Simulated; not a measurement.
# Cl6Eu2, r2SCAN +U: a self-consistent calculation at fixed positions

Program: an electronic-structure code (development build), plane waves with its own PAW datasets. The cell is a known structure type with other elements put in, at an estimated volume. It was generated, and needn't be a real material.

## Input

Lengths are in Å, energies in eV and positions fractional. Keys for the starting density, mixing and convergence are left out.

```yaml
crystal:
  lattice:
    - [3.83319096, 6.63927892, 0.0]
    - [-3.83319096, 6.63927892, 0.0]
    - [0.0, 0.0, 4.27238611]
  atoms:
    - { symbol: Cl, position: [0.2971, 0.0858, 0.25] }
    - { symbol: Cl, position: [0.9142, 0.3829, 0.75] }
    - { symbol: Cl, position: [0.6171, 0.2971, 0.25] }
    - { symbol: Cl, position: [0.7029, 0.9142, 0.75] }
    - { symbol: Cl, position: [0.0858, 0.6171, 0.25] }
    - { symbol: Cl, position: [0.3829, 0.7029, 0.75] }
    - { symbol: Eu, position: [0.6667, 0.6666, 0.25] }
    - { symbol: Eu, position: [0.3334, 0.3333, 0.75] }
kpoints:
  mp_grid: { grid: [3, 3, 4], shift: [0.0, 0.0, 0.5] }
magnetization:
  spin_polarized: true
scf:
  occupations: { method: cold, width: 0.0133 }
hamiltonian:
  pseudopotentials: { kind: paw }
  xc: r2scan
  hubbard:
    projectors: all-electron-ortho-atomic
    sites: [{ species: Eu, l: f, u: 6.57, j: 0.89 }]
basis:
  ecutwfc: 500
```

## Result

- Free energy: -24078.2119 eV per cell, -3009.7765 eV per atom (its zero depends on the PAW datasets)
- Energy extrapolated to zero smearing: -24078.2119 eV per cell
- Valence electrons: 76
- k-points at the start of the run: 10
- Spin: collinear
- Total spin moment of the cell: about 12.0 μB

Electrons near each atom are the smooth valence density's integral over a sphere (radii in Å: Cl 1.28, Eu 1.40). The spheres may overlap, only waves up to 11 Å⁻¹ are summed, and the values aren't ionic charges. The spin moments are the program's own, from other spheres that don't overlap.

| Atom | Electrons | Spin moment, μB |
|---|---|---|
| Cl 1 | 6.23 | -0.04 |
| Cl 2 | 6.22 | -0.06 |
| Cl 3 | 6.22 | -0.06 |
| Cl 4 | 6.22 | -0.04 |
| Cl 5 | 6.22 | -0.05 |
| Cl 6 | 6.22 | -0.05 |
| Eu 7 | 14.31 | 6.08 |
| Eu 8 | 14.31 | 6.08 |

Long-wave Fourier components of the smooth valence density, as its integral over the cell times exp(-iG·r), in electrons:

| h k l | d, Å | Re | Im |
|---|---|---|---|
| 0 1 0 | 6.639 | -16.5 | 0.00 |
| 1 0 0 | 6.639 | -16.5 | 0.00 |
| 1 1 0 | 6.639 | -16.5 | 0.00 |
| 1 -1 0 | 3.833 | 11.9 | -0.02 |
| 1 2 0 | 3.833 | 11.9 | 0.01 |
| 2 1 0 | 3.833 | 11.9 | -0.01 |
| 0 1 1 | 3.593 | 11.7 | 0.00 |
| 0 1 -1 | 3.593 | -11.7 | 0.00 |
| 1 0 1 | 3.593 | 11.7 | -0.01 |
| 1 0 -1 | 3.593 | -11.7 | 0.01 |
| 1 1 1 | 3.593 | -11.7 | 0.01 |
| 1 1 -1 | 3.593 | 11.7 | -0.01 |
| 0 2 0 | 3.320 | -12.1 | -0.02 |
| 2 0 0 | 3.320 | -12.1 | 0.01 |

This state isn't known to be the ground state.
